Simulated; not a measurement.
# S2Mg2, BLYP: a self-consistent calculation at fixed positions

Program: an electronic-structure code (development build), plane waves with its own PAW datasets. The cell is strained, with displaced atoms. It was generated, and needn't be a real material.

## Input

Lengths are in Å, energies in eV and positions fractional. Keys for the starting density, mixing and convergence are left out.

```yaml
crystal:
  lattice:
    - [-5.182745, 2.599597, 2.698203]
    - [2.552343, 0.019871, 2.600273]
    - [2.573656, 2.565606, -0.001442]
  atoms:
    - { symbol: S, position: [0.268396, 0.739613, 0.76823] }
    - { symbol: S, position: [0.772182, 0.281476, 0.266747] }
    - { symbol: Mg, position: [0.95449, 0.932395, 0.03498] }
    - { symbol: Mg, position: [0.517891, 0.562593, 0.47359] }
kpoints:
  mp_grid: { grid: [3, 6, 6], shift: [0.5, 0.0, 0.5] }
magnetization:
  spin_polarized: false
scf:
  occupations: { method: methfessel_paxton, width: 0.1114 }
  lower_state_search: "off"
hamiltonian:
  pseudopotentials: { kind: paw }
  xc: blyp
basis:
  ecutwfc: 420
```

## Result

- Free energy: -5672.0889 eV per cell, -1418.0222 eV per atom (its zero depends on the PAW datasets)
- Energy extrapolated to zero smearing: -5672.0889 eV per cell
- Valence electrons: 32
- k-points at the start of the run: 54
- Spin: not polarised

Electrons near each atom are the smooth valence density's integral over a sphere (radii in Å: S 1.32, Mg 1.40). The spheres may overlap, only waves up to 11 Å⁻¹ are summed, and the values aren't ionic charges.

| Atom | Electrons |
|---|---|
| S 1 | 5.45 |
| S 2 | 5.65 |
| Mg 3 | 9.20 |
| Mg 4 | 9.03 |

Long-wave Fourier components of the smooth valence density, as its integral over the cell times exp(-iG·r), in electrons:

| h k l | d, Å | Re | Im |
|---|---|---|---|
| 1 0 0 | 6.061 | -0.21 | 3.33 |
| 0 1 0 | 3.123 | -0.89 | 5.77 |
| 1 -1 -1 | 3.099 | 0.71 | -0.24 |
| 0 0 1 | 3.093 | -0.04 | -2.79 |
| 2 0 0 | 3.030 | 7.48 | 3.77 |
| 1 0 -1 | 2.989 | 7.49 | 1.61 |
| 0 1 1 | 2.987 | 8.46 | 0.84 |
| 1 -1 0 | 2.957 | 8.42 | 1.32 |
| 1 1 0 | 2.624 | 14.9 | 0.31 |
| 2 -1 -1 | 2.577 | 16.7 | 2.10 |
| 1 0 1 | 2.569 | 17.0 | -0.13 |
| 2 0 -1 | 2.398 | -1.54 | 6.98 |
| 1 1 1 | 2.394 | -0.87 | 5.25 |
| 2 -1 0 | 2.353 | 0.37 | -0.28 |

This state isn't known to be the ground state.
